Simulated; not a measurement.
# Bi2B2Cl2, r2SCAN: a self-consistent calculation at fixed positions

Program: an electronic-structure code (development build), plane waves with its own PAW datasets. The cell is a known structure type with other elements put in, at an estimated volume. It was generated, and needn't be a real material.

## Input

Lengths are in Å, energies in eV and positions fractional. Keys for the starting density, mixing and convergence are left out.

```yaml
crystal:
  lattice:
    - [3.764941, 0.0, 0.0]
    - [0.0, 3.764941, 0.0]
    - [0.0, 0.0, 7.789202]
  atoms:
    - { symbol: Bi, position: [0.0, 0.5, 0.153] }
    - { symbol: Bi, position: [0.5, 0.0, 0.847] }
    - { symbol: B, position: [0.0, 0.0, 0.0] }
    - { symbol: B, position: [0.5, 0.5, 0.0] }
    - { symbol: Cl, position: [0.0, 0.5, 0.65] }
    - { symbol: Cl, position: [0.5, 0.0, 0.35] }
kpoints:
  mp_grid: { grid: [5, 5, 3], shift: [0.0, 0.0, 0.0] }
magnetization:
  spin_polarized: false
scf:
  occupations: { method: fermi_dirac }
  lower_state_search: "off"
hamiltonian:
  pseudopotentials: { kind: paw }
  xc: r2scan
basis:
  ecutwfc: 500
```

## Result

- Free energy: -27296.4381 eV per cell, -4549.4064 eV per atom (its zero depends on the PAW datasets)
- Energy extrapolated to zero smearing: -27296.3790 eV per cell
- Valence electrons: 50
- k-points at the start of the run: 12
- Spin: not polarised

Electrons near each atom are the smooth valence density's integral over a sphere (radii in Å: Bi 1.40, B 1.15, Cl 1.28). The spheres may overlap, only waves up to 11 Å⁻¹ are summed, and the values aren't ionic charges.

| Atom | Electrons |
|---|---|
| Bi 1 | 13.15 |
| Bi 2 | 13.15 |
| B 3 | 2.99 |
| B 4 | 2.99 |
| Cl 5 | 6.19 |
| Cl 6 | 6.19 |

Long-wave Fourier components of the smooth valence density, as its integral over the cell times exp(-iG·r), in electrons:

| h k l | d, Å | Re | Im |
|---|---|---|---|
| 0 0 1 | 7.789 | 13.0 | 0.00 |
| 0 0 2 | 3.895 | -5.89 | 0.00 |
| 0 1 1 | 3.390 | 0.00 | 7.79 |
| 0 1 -1 | 3.390 | 0.00 | -7.79 |
| 1 0 1 | 3.390 | 0.00 | -7.79 |
| 1 0 -1 | 3.390 | 0.00 | 7.79 |
| 0 1 2 | 2.707 | 0.00 | 18.9 |
| 0 1 -2 | 2.707 | 0.00 | -18.9 |
| 1 0 2 | 2.707 | 0.00 | -18.9 |
| 1 0 -2 | 2.707 | 0.00 | 18.9 |
| 1 1 0 | 2.662 | -17.2 | 0.00 |
| 1 -1 0 | 2.662 | -17.2 | 0.00 |
| 0 0 3 | 2.596 | -5.59 | 0.00 |
| 1 1 1 | 2.519 | -2.27 | 0.00 |

This state isn't known to be the ground state.
